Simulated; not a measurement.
# Ca2H2I2, PBEsol: a self-consistent calculation at fixed positions

Program: an electronic-structure code (development build), plane waves with its own PAW datasets. The cell is strained, with displaced atoms. It was generated, and needn't be a real material.

## Input

Lengths are in Å, energies in eV and positions fractional. Keys for the starting density, mixing and convergence are left out.

```yaml
crystal:
  lattice:
    - [4.044777, -0.001208, -0.002578]
    - [-0.001208, 4.048438, 0.001372]
    - [-0.005661, 0.003013, 8.91018]
  atoms:
    - { symbol: Ca, position: [0.008862, 0.551165, 0.173844] }
    - { symbol: Ca, position: [0.538262, 0.973873, 0.834643] }
    - { symbol: H, position: [0.003983, 0.006859, 0.991272] }
    - { symbol: H, position: [0.472043, 0.508046, 0.994098] }
    - { symbol: I, position: [0.031219, 0.475437, 0.665107] }
    - { symbol: I, position: [0.492981, 0.993968, 0.329384] }
kpoints:
  mp_grid: { grid: [5, 5, 2], shift: [0.5, 0.5, 0.5] }
magnetization:
  spin_polarized: false
scf:
  occupations: { method: gaussian, width: 0.259 }
  lower_state_search: "off"
hamiltonian:
  pseudopotentials: { kind: paw }
  xc: pbesol
basis:
  ecutwfc: 420
```

## Result

- Free energy: -18489.6842 eV per cell, -3081.6140 eV per atom (its zero depends on the PAW datasets)
- Energy extrapolated to zero smearing: -18489.6842 eV per cell
- Valence electrons: 56
- k-points at the start of the run: 25
- Spin: not polarised

Electrons near each atom are the smooth valence density's integral over a sphere (radii in Å: Ca 1.40, H 0.66, I 1.40). The spheres may overlap, only waves up to 11 Å⁻¹ are summed, and the values aren't ionic charges.

| Atom | Electrons |
|---|---|
| Ca 1 | 8.37 |
| Ca 2 | 8.36 |
| H 3 | 0.61 |
| H 4 | 0.60 |
| I 5 | 15.14 |
| I 6 | 15.16 |

Long-wave Fourier components of the smooth valence density, as its integral over the cell times exp(-iG·r), in electrons:

| h k l | d, Å | Re | Im |
|---|---|---|---|
| 0 0 1 | 8.910 | -4.85 | -0.39 |
| 0 0 2 | 4.455 | -19.2 | 0.10 |
| 0 1 0 | 4.048 | 0.40 | 1.89 |
| 1 0 0 | 4.045 | -0.02 | -1.93 |
| 0 1 1 | 3.687 | 3.61 | -7.34 |
| 0 1 -1 | 3.685 | -2.19 | 11.8 |
| 1 0 -1 | 3.685 | -0.34 | -7.45 |
| 1 0 1 | 3.681 | -0.57 | 11.2 |
| 0 1 2 | 2.997 | -1.33 | 25.5 |
| 1 0 -2 | 2.997 | 2.89 | 27.0 |
| 0 1 -2 | 2.995 | 0.75 | -27.3 |
| 1 0 2 | 2.993 | -2.63 | -25.8 |
| 0 0 3 | 2.970 | 10.4 | 2.15 |
| 1 -1 0 | 2.862 | -27.4 | 4.15 |

This state isn't known to be the ground state.
